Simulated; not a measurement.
# CdSm, BLYP: a self-consistent calculation at fixed positions

Program: an electronic-structure code (development build), plane waves with its own PAW datasets. The cell is a known structure type with other elements put in, at an estimated volume. It was generated, and needn't be a real material.

## Input

Lengths are in Å, energies in eV and positions fractional. Keys for the starting density, mixing and convergence are left out.

```yaml
crystal:
  lattice:
    - [3.79825889, 0.0, 0.0]
    - [0.0, 3.79825889, 0.0]
    - [0.0, 0.0, 3.92923267]
  atoms:
    - { symbol: Cd, position: [0.0, 0.0, 0.0] }
    - { symbol: Sm, position: [0.5, 0.5, 0.5] }
kpoints:
  mp_grid: { grid: [5, 5, 5], shift: [0.0, 0.0, 0.0] }
magnetization:
  spin_polarized: false
scf:
  occupations: { method: fermi_dirac }
  lower_state_search: "off"
hamiltonian:
  pseudopotentials: { kind: paw }
  xc: blyp
basis:
  ecutwfc: 420
```

## Result

- Free energy: -16531.6180 eV per cell, -8265.8090 eV per atom (its zero depends on the PAW datasets)
- Energy extrapolated to zero smearing: -16531.3269 eV per cell
- Valence electrons: 36
- k-points at the start of the run: 18
- Spin: not polarised

Electrons near each atom are the smooth valence density's integral over a sphere (radii in Å: Cd 1.40, Sm 1.40). The spheres may overlap, only waves up to 11 Å⁻¹ are summed, and the values aren't ionic charges.

| Atom | Electrons |
|---|---|
| Cd 1 | 18.85 |
| Sm 2 | 13.70 |

Long-wave Fourier components of the smooth valence density, as the integral over the cell of the density times exp(-iG·r), in electrons:

| h k l | d, Å | Re | Im |
|---|---|---|---|
| 0 0 1 | 3.929 | 4.92 | 0.00 |
| 0 1 0 | 3.798 | 4.94 | 0.00 |
| 1 0 0 | 3.798 | 4.94 | 0.00 |
| 0 1 1 | 2.731 | 20.5 | 0.00 |
| 0 1 -1 | 2.731 | 20.5 | 0.00 |
| 1 0 1 | 2.731 | 20.5 | 0.00 |
| 1 0 -1 | 2.731 | 20.5 | 0.00 |
| 1 1 0 | 2.686 | 20.2 | 0.00 |
| 1 -1 0 | 2.686 | 20.2 | 0.00 |
| 1 1 1 | 2.217 | 4.14 | 0.00 |
| 1 1 -1 | 2.217 | 4.14 | 0.00 |
| 1 -1 1 | 2.217 | 4.14 | 0.00 |
| 1 -1 -1 | 2.217 | 4.14 | 0.00 |
| 0 0 2 | 1.965 | 14.0 | 0.00 |

A later search on this cell and these settings reached a state 8.3 meV per atom lower, so the state above isn't the ground state. Spin polarisation was switched off, and a magnetic state may lie much lower.
